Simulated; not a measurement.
# Ca2In4P4, PBE: a self-consistent calculation at fixed positions

Program: an electronic-structure code (development build), plane waves with its own PAW datasets. The cell is strained, with displaced atoms. It was generated, and needn't be a real material.

## Input

Lengths are in Å, energies in eV and positions fractional. Keys for the starting density, mixing and convergence are left out.

```yaml
crystal:
  lattice:
    - [1.969762, 3.435206, 0.008257]
    - [-1.99511, 3.44984, 0.048763]
    - [-0.175315, 0.142486, 17.811889]
  atoms:
    - { symbol: Ca, position: [0.064749, 0.916184, 0.514489] }
    - { symbol: Ca, position: [0.99161, 0.002772, 0.989584] }
    - { symbol: In, position: [0.694189, 0.676954, 0.327838] }
    - { symbol: In, position: [0.312534, 0.361247, 0.826743] }
    - { symbol: In, position: [0.664406, 0.646561, 0.172284] }
    - { symbol: In, position: [0.328481, 0.330114, 0.681666] }
    - { symbol: P, position: [0.396331, 0.276312, 0.380927] }
    - { symbol: P, position: [0.627491, 0.609314, 0.900917] }
    - { symbol: P, position: [0.319075, 0.281302, 0.110824] }
    - { symbol: P, position: [0.732359, 0.622411, 0.602657] }
kpoints:
  mp_grid: { grid: [5, 5, 1], shift: [0.0, 0.5, 0.5] }
magnetization:
  spin_polarized: false
scf:
  occupations: { method: fermi_dirac }
  lower_state_search: "off"
hamiltonian:
  pseudopotentials: { kind: paw }
  xc: pbe
basis:
  ecutwfc: 420
```

## Result

- Free energy: -29051.7745 eV per cell, -2905.1775 eV per atom (its zero depends on the PAW datasets)
- Energy extrapolated to zero smearing: -29051.7528 eV per cell
- Valence electrons: 92
- k-points at the start of the run: 13
- Spin: not polarised

Electrons near each atom are the smooth valence density's integral over a sphere (radii in Å: Ca 1.40, In 1.40, P 1.39). The spheres may overlap, only waves up to 11 Å⁻¹ are summed, and the values aren't ionic charges.

| Atom | Electrons |
|---|---|
| Ca 1 | 8.47 |
| Ca 2 | 8.52 |
| In 3 | 11.69 |
| In 4 | 11.60 |
| In 5 | 11.61 |
| In 6 | 11.54 |
| P 7 | 4.66 |
| P 8 | 4.68 |
| P 9 | 4.60 |
| P 10 | 4.60 |

Long-wave Fourier components of the smooth valence density, as the integral over the cell of the density times exp(-iG·r), in electrons:

| h k l | d, Å | Re | Im |
|---|---|---|---|
| 0 0 1 | 17.807 | 0.85 | 1.17 |
| 0 0 2 | 8.904 | -6.37 | 0.31 |
| 0 0 3 | 5.936 | 0.57 | 2.64 |
| 0 0 4 | 4.452 | -9.89 | -0.62 |
| 0 0 5 | 3.562 | -1.39 | 9.02 |
| 0 1 0 | 3.446 | -11.2 | 1.83 |
| 1 1 0 | 3.442 | -9.40 | 0.77 |
| 1 0 0 | 3.425 | -7.38 | -1.67 |
| 0 1 1 | 3.399 | 18.8 | -4.99 |
| 1 1 1 | 3.390 | -18.3 | 0.77 |
| 1 1 -1 | 3.369 | 22.5 | -4.18 |
| 1 0 -1 | 3.369 | -22.7 | -0.78 |
| 0 1 -1 | 3.367 | -20.3 | -2.40 |
| 1 0 1 | 3.357 | 21.6 | 2.38 |

This state isn't known to be the ground state.
